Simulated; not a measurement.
# CeCu5, a composed functional: a self-consistent calculation at fixed positions

Program: an electronic-structure code (development build), plane waves with its own PAW datasets. The cell matches entry 1524545 of the Crystallography Open Database, at 0.976 times its volume per atom.

## Input

Lengths are in Å, energies in eV and positions fractional. Keys for the starting density, mixing and convergence are left out.

```yaml
crystal:
  lattice:
    - [5.08898102, 0.0, 0.0]
    - [-2.54449051, 4.40719047, 0.0]
    - [0.0, 0.0, 4.09022759]
  atoms:
    - { symbol: Ce, position: [0.0, 0.0, 0.0] }
    - { symbol: Cu, position: [0.3333, 0.6667, 0.0] }
    - { symbol: Cu, position: [0.6666, 0.3333, 0.0] }
    - { symbol: Cu, position: [0.5, 0.0, 0.5] }
    - { symbol: Cu, position: [0.5, 0.5, 0.5] }
    - { symbol: Cu, position: [0.0, 0.5, 0.5] }
kpoints:
  mp_grid: { grid: [4, 4, 5], shift: [0.0, 0.0, 0.0] }
magnetization:
  spin_polarized: false
scf:
  occupations: { method: gaussian, width: 0.1615 }
  lower_state_search: "off"
hamiltonian:
  pseudopotentials: { kind: paw }
  xc:
    exchange: { pbe: { weight: 1.0, kappa: 0.786, mu: 0.2274 } }
    correlation: lyp
basis:
  ecutwfc: 420
```

## Result

- Free energy: -39720.5353 eV per cell, -6620.0892 eV per atom (its zero depends on the PAW datasets)
- Energy extrapolated to zero smearing: -39720.4772 eV per cell
- Valence electrons: 107
- k-points at the start of the run: 21
- Spin: not polarised

Electrons near each atom are the smooth valence density's integral over a sphere (radii in Å: Ce 1.40, Cu 1.40). The spheres may overlap, only waves up to 11 Å⁻¹ are summed, and the values aren't ionic charges.

| Atom | Electrons |
|---|---|
| Ce 1 | 9.40 |
| Cu 2 | 18.75 |
| Cu 3 | 18.75 |
| Cu 4 | 18.78 |
| Cu 5 | 18.78 |
| Cu 6 | 18.78 |

Long-wave Fourier components of the smooth valence density, as its integral over the cell times exp(-iG·r), in electrons:

| h k l | d, Å | Re | Im |
|---|---|---|---|
| 0 1 0 | 4.407 | -25.9 | 0.00 |
| 1 0 0 | 4.407 | -25.9 | -0.01 |
| 1 -1 0 | 4.407 | -25.9 | -0.01 |
| 0 0 1 | 4.090 | -9.36 | 0.00 |
| 0 1 1 | 2.998 | 4.58 | 0.00 |
| 0 1 -1 | 2.998 | 4.58 | 0.00 |
| 1 0 1 | 2.998 | 4.57 | 0.00 |
| 1 0 -1 | 2.998 | 4.57 | 0.00 |
| 1 -1 1 | 2.998 | 4.57 | 0.00 |
| 1 -1 -1 | 2.998 | 4.57 | 0.00 |
| 1 1 0 | 2.545 | 16.6 | 0.01 |
| 1 -2 0 | 2.545 | 16.6 | 0.01 |
| 2 -1 0 | 2.545 | 16.6 | 0.02 |
| 0 2 0 | 2.204 | 26.6 | 0.00 |

This state isn't known to be the ground state.
